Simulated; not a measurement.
# Eu2S2, PBEsol +U: a self-consistent calculation at fixed positions

Program: an electronic-structure code (development build), plane waves with its own PAW datasets. The cell matches entry 1010394 of the Crystallography Open Database, at 1.047 times its volume per atom.

## Input

Lengths are in Å, energies in eV and positions fractional. Keys for the starting density, mixing and convergence are left out.

```yaml
crystal:
  lattice:
    - [3.02434495, 6.04868991, 3.02434495]
    - [3.02434495, 0.0, 3.02434495]
    - [-3.02434495, 0.0, 3.02434495]
  atoms:
    - { symbol: Eu, position: [0.0, 0.0, 0.0] }
    - { symbol: Eu, position: [0.5, 0.0, 0.5] }
    - { symbol: S, position: [0.0, 0.5, 0.5] }
    - { symbol: S, position: [0.5, 0.5, 0.0] }
kpoints:
  mp_grid: { grid: [3, 5, 4], shift: [0.0, 0.0, 0.5] }
magnetization:
  spin_polarized: true
scf:
  occupations: { method: fermi_dirac }
hamiltonian:
  pseudopotentials: { kind: paw }
  xc: pbesol
  hubbard:
    projectors: all-electron-ortho-atomic
    sites: [{ species: Eu, l: f, u_eff: 3.25 }]
basis:
  ecutwfc: 420
```

## Result

- Free energy: -19106.8564 eV per cell, -4776.7141 eV per atom (its zero depends on the PAW datasets)
- Energy extrapolated to zero smearing: -19106.8482 eV per cell
- Valence electrons: 46
- k-points at the start of the run: 16
- Spin: collinear
- Total spin moment of the cell: about 14.0 μB

Electrons near each atom are the smooth valence density's integral over a sphere (radii in Å: Eu 1.40, S 1.32). The spheres may overlap, only waves up to 11 Å⁻¹ are summed, and the values aren't ionic charges. The spin moments are the program's own, from other spheres that don't overlap.

| Atom | Electrons | Spin moment, μB |
|---|---|---|
| Eu 1 | 14.81 | 6.86 |
| Eu 2 | 14.81 | 6.86 |
| S 3 | 5.31 | -0.07 |
| S 4 | 5.31 | -0.07 |

Long-wave Fourier components of the smooth valence density, as its integral over the cell times exp(-iG·r), in electrons:

| h k l | d, Å | Re | Im |
|---|---|---|---|
| 1 0 1 | 3.492 | 15.3 | 0.00 |
| 1 0 -1 | 3.492 | 15.3 | 0.00 |
| 2 1 0 | 3.492 | 15.3 | 0.00 |
| 0 1 0 | 3.492 | 15.3 | 0.00 |
| 2 0 0 | 3.024 | 25.2 | 0.00 |
| 1 1 1 | 3.024 | 25.2 | 0.00 |
| 1 1 -1 | 3.024 | 25.2 | 0.00 |
| 1 -1 1 | 2.139 | 15.5 | 0.00 |
| 1 -1 -1 | 2.139 | 15.5 | 0.00 |
| 3 1 1 | 2.139 | 15.5 | 0.00 |
| 3 1 -1 | 2.139 | 15.5 | 0.00 |
| 0 0 2 | 2.139 | 15.5 | 0.00 |
| 2 2 0 | 2.139 | 15.5 | 0.00 |
| 2 -1 0 | 1.824 | 9.55 | 0.00 |

This state isn't known to be the ground state.
